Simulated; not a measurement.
# Cu2O4Ca3Se4, a composed functional: a self-consistent calculation at fixed positions

Program: an electronic-structure code (development build), plane waves with its own PAW datasets. The cell is a crystal's, with a point defect. It was generated, and needn't be a real material.

## Input

Lengths are in Å, energies in eV and positions fractional. Keys for the starting density, mixing and convergence are left out.

```yaml
crystal:
  lattice:
    - [0.13618, 7.60055, -0.009256]
    - [3.879444, 0.06809, -0.068165]
    - [2.125613, 1.944492, -8.063545]
  atoms:
    - { symbol: Cu, position: [0.001717, 0.99006, 0.005507] }
    - { symbol: Cu, position: [0.501855, 0.979216, 0.99875] }
    - { symbol: O, position: [0.252991, 0.024425, 0.998591] }
    - { symbol: O, position: [0.751838, 0.014637, 0.989733] }
    - { symbol: O, position: [0.012836, 0.420202, 0.025144] }
    - { symbol: O, position: [0.503309, 0.454205, 0.012149] }
    - { symbol: Ca, position: [0.208574, 0.38012, 0.166039] }
    - { symbol: Ca, position: [0.297227, 0.621605, 0.821666] }
    - { symbol: Ca, position: [0.804338, 0.611305, 0.824001] }
    - { symbol: Se, position: [0.059942, 0.177005, 0.656575] }
    - { symbol: Se, position: [0.576524, 0.145035, 0.64992] }
    - { symbol: Se, position: [0.398596, 0.796075, 0.351957] }
    - { symbol: Se, position: [0.93083, 0.801847, 0.341754] }
kpoints:
  mp_grid: { grid: [3, 5, 3], shift: [0.5, 0.0, 0.5] }
magnetization:
  spin_polarized: false
scf:
  occupations: { method: fermi_dirac }
  lower_state_search: "off"
hamiltonian:
  pseudopotentials: { kind: paw }
  xc: { exchange: rpw86, correlation: none }
basis:
  ecutwfc: 420
```

## Result

- Free energy: -42765.1494 eV per cell, -3289.6269 eV per atom (its zero depends on the PAW datasets)
- Energy extrapolated to zero smearing: -42764.9670 eV per cell
- Valence electrons: 156
- k-points at the start of the run: 23
- Spin: not polarised

Electrons near each atom are the smooth valence density's integral over a sphere (radii in Å: Cu 1.40, O 0.95, Ca 1.40, Se 1.40). The spheres may overlap, only waves up to 11 Å⁻¹ are summed, and the values aren't ionic charges.

| Atom | Electrons |
|---|---|
| Cu 1 | 19.49 |
| Cu 2 | 19.28 |
| O 3 | 5.77 |
| O 4 | 5.64 |
| O 5 | 5.76 |
| O 6 | 5.68 |
| Ca 7 | 8.85 |
| Ca 8 | 8.62 |
| Ca 9 | 8.60 |
| Se 10 | 14.91 |
| Se 11 | 14.86 |
| Se 12 | 14.66 |
| Se 13 | 14.69 |

Long-wave Fourier components of the smooth valence density, as its integral over the cell times exp(-iG·r), in electrons:

| h k l | d, Å | Re | Im |
|---|---|---|---|
| 0 0 1 | 8.023 | 37.3 | 6.88 |
| 1 0 0 | 7.390 | 4.71 | -10.0 |
| 1 0 1 | 6.199 | -8.89 | -7.06 |
| 1 0 -1 | 4.899 | 10.1 | 0.17 |
| 0 0 2 | 4.012 | 22.8 | 2.24 |
| 1 0 2 | 3.928 | -6.99 | 0.26 |
| 0 1 1 | 3.799 | 37.4 | -0.90 |
| 0 1 0 | 3.736 | 37.5 | 4.69 |
| 2 0 1 | 3.698 | 30.2 | -3.82 |
| 2 0 0 | 3.695 | 42.1 | 5.65 |
| 1 1 1 | 3.495 | 0.14 | 1.17 |
| 1 -1 0 | 3.374 | 0.02 | 8.85 |
| 1 1 0 | 3.296 | -3.51 | 1.86 |
| 1 -1 -1 | 3.273 | 4.01 | 7.61 |

This state isn't known to be the ground state.
